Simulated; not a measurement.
# Fe2C2F6, a composed functional: a self-consistent calculation at fixed positions

Program: an electronic-structure code (development build), plane waves with its own PAW datasets. The cell is a known structure type with other elements put in, at an estimated volume. It was generated, and needn't be a real material.

## Input

Lengths are in Å, energies in eV and positions fractional. Keys for the starting density, mixing and convergence are left out.

```yaml
crystal:
  lattice:
    - [5.03145989, 0.0, 0.0]
    - [-2.51572995, 4.35737914, 0.0]
    - [-2.51572995, 1.45246005, 5.49573143]
  atoms:
    - { symbol: Fe, position: [0.0, 0.0, 0.0] }
    - { symbol: Fe, position: [0.5, 0.5, 0.5] }
    - { symbol: C, position: [0.25, 0.75, 0.75] }
    - { symbol: C, position: [0.75, 0.25, 0.25] }
    - { symbol: F, position: [0.51975, 0.75, 0.75] }
    - { symbol: F, position: [0.25, 0.01975, 0.75] }
    - { symbol: F, position: [0.98025, 0.48025, 0.75] }
    - { symbol: F, position: [0.48025, 0.25, 0.25] }
    - { symbol: F, position: [0.75, 0.98025, 0.25] }
    - { symbol: F, position: [0.01975, 0.51975, 0.25] }
kpoints:
  mp_grid: { grid: [4, 4, 4], shift: [0.0, 0.0, 0.5] }
magnetization:
  spin_polarized: false
scf:
  occupations: { method: cold, width: 0.2715 }
  lower_state_search: "off"
hamiltonian:
  pseudopotentials: { kind: paw }
  xc: { exchange: r2scan, correlation: pbesol }
basis:
  ecutwfc: 500
```

## Result

- Free energy: -14327.3057 eV per cell, -1432.7306 eV per atom (its zero depends on the PAW datasets)
- Energy extrapolated to zero smearing: -14327.2900 eV per cell
- Valence electrons: 82
- k-points at the start of the run: 10
- Spin: not polarised

Electrons near each atom are the smooth valence density's integral over a sphere (radii in Å: Fe 1.40, C 1.06, F 0.96). The spheres may overlap, only waves up to 11 Å⁻¹ are summed, and the values aren't ionic charges.

| Atom | Electrons |
|---|---|
| Fe 1 | 15.03 |
| Fe 2 | 15.03 |
| C 3 | 5.31 |
| C 4 | 5.31 |
| F 5 | 6.87 |
| F 6 | 6.87 |
| F 7 | 6.87 |
| F 8 | 6.87 |
| F 9 | 6.87 |
| F 10 | 6.87 |

Long-wave Fourier components of the smooth valence density, as its integral over the cell times exp(-iG·r), in electrons:

| h k l | d, Å | Re | Im |
|---|---|---|---|
| 0 1 1 | 3.852 | 11.4 | 0.00 |
| 1 0 -1 | 3.852 | 11.4 | 0.00 |
| 1 -1 0 | 3.852 | 11.4 | 0.00 |
| 0 1 -1 | 2.994 | 35.0 | 0.00 |
| 1 0 1 | 2.994 | 35.0 | 0.00 |
| 1 -1 -2 | 2.994 | 35.0 | 0.00 |
| 0 0 2 | 2.748 | -11.9 | 0.00 |
| 1 1 0 | 2.516 | 12.6 | 0.00 |
| 1 -2 -1 | 2.516 | 12.6 | 0.00 |
| 2 -1 -1 | 2.516 | 12.6 | 0.00 |
| 1 -2 0 | 2.288 | 20.1 | 0.00 |
| 1 -2 -2 | 2.288 | -20.1 | 0.00 |
| 2 -1 0 | 2.288 | -20.1 | 0.00 |
| 1 1 1 | 2.288 | 20.1 | 0.00 |

This state isn't known to be the ground state.
